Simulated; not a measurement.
# Ta2V4, PBE: a self-consistent calculation at fixed positions

Program: an electronic-structure code (development build), plane waves with its own PAW datasets. The cell is strained, with displaced atoms. It was generated, and needn't be a real material.

## Input

Lengths are in Å, energies in eV and positions fractional. Keys for the starting density, mixing and convergence are left out.

```yaml
crystal:
  lattice:
    - [-0.003647, 3.635234, 3.62428]
    - [3.594285, 0.014233, 3.606399]
    - [3.587283, 3.610353, 0.021235]
  atoms:
    - { symbol: Ta, position: [9.3e-05, 0.989691, 0.988426] }
    - { symbol: Ta, position: [0.207109, 0.268335, 0.233172] }
    - { symbol: V, position: [0.652807, 0.614453, 0.612374] }
    - { symbol: V, position: [0.141555, 0.611879, 0.633367] }
    - { symbol: V, position: [0.626723, 0.58391, 0.098757] }
    - { symbol: V, position: [0.637162, 0.13044, 0.612697] }
kpoints:
  mp_grid: { grid: [4, 4, 4], shift: [0.5, 0.0, 0.5] }
magnetization:
  spin_polarized: false
scf:
  occupations: { method: fermi_dirac }
  lower_state_search: "off"
hamiltonian:
  pseudopotentials: { kind: paw }
  xc: pbe
basis:
  ecutwfc: 420
```

## Result

- Free energy: -31514.2593 eV per cell, -5252.3765 eV per atom (its zero depends on the PAW datasets)
- Energy extrapolated to zero smearing: -31514.1461 eV per cell
- Valence electrons: 78
- k-points at the start of the run: 32
- Spin: not polarised

Electrons near each atom are the smooth valence density's integral over a sphere (radii in Å: Ta 1.40, V 1.40). The spheres may overlap, only waves up to 11 Å⁻¹ are summed, and the values aren't ionic charges.

| Atom | Electrons |
|---|---|
| Ta 1 | 11.10 |
| Ta 2 | 11.13 |
| V 3 | 12.59 |
| V 4 | 12.55 |
| V 5 | 12.59 |
| V 6 | 12.55 |

Long-wave Fourier components of the smooth valence density, as its integral over the cell times exp(-iG·r), in electrons:

| h k l | d, Å | Re | Im |
|---|---|---|---|
| 1 0 0 | 4.180 | -1.80 | 6.82 |
| 1 1 1 | 4.174 | -4.89 | -6.21 |
| 0 1 0 | 4.152 | -9.39 | 2.63 |
| 0 0 1 | 4.141 | -4.13 | 6.63 |
| 1 0 1 | 3.615 | -0.34 | -2.56 |
| 1 1 0 | 3.605 | 2.62 | -0.44 |
| 0 1 1 | 3.593 | -2.72 | 0.42 |
| 2 1 1 | 2.567 | 9.43 | 8.24 |
| 1 -1 0 | 2.552 | 9.74 | -0.42 |
| 1 2 1 | 2.546 | 8.71 | 6.62 |
| 1 1 2 | 2.545 | 11.1 | -2.00 |
| 1 0 -1 | 2.543 | 10.1 | -0.82 |
| 0 1 -1 | 2.539 | 10.2 | -0.13 |
| 2 0 1 | 2.186 | 13.4 | 8.78 |

This state isn't known to be the ground state.
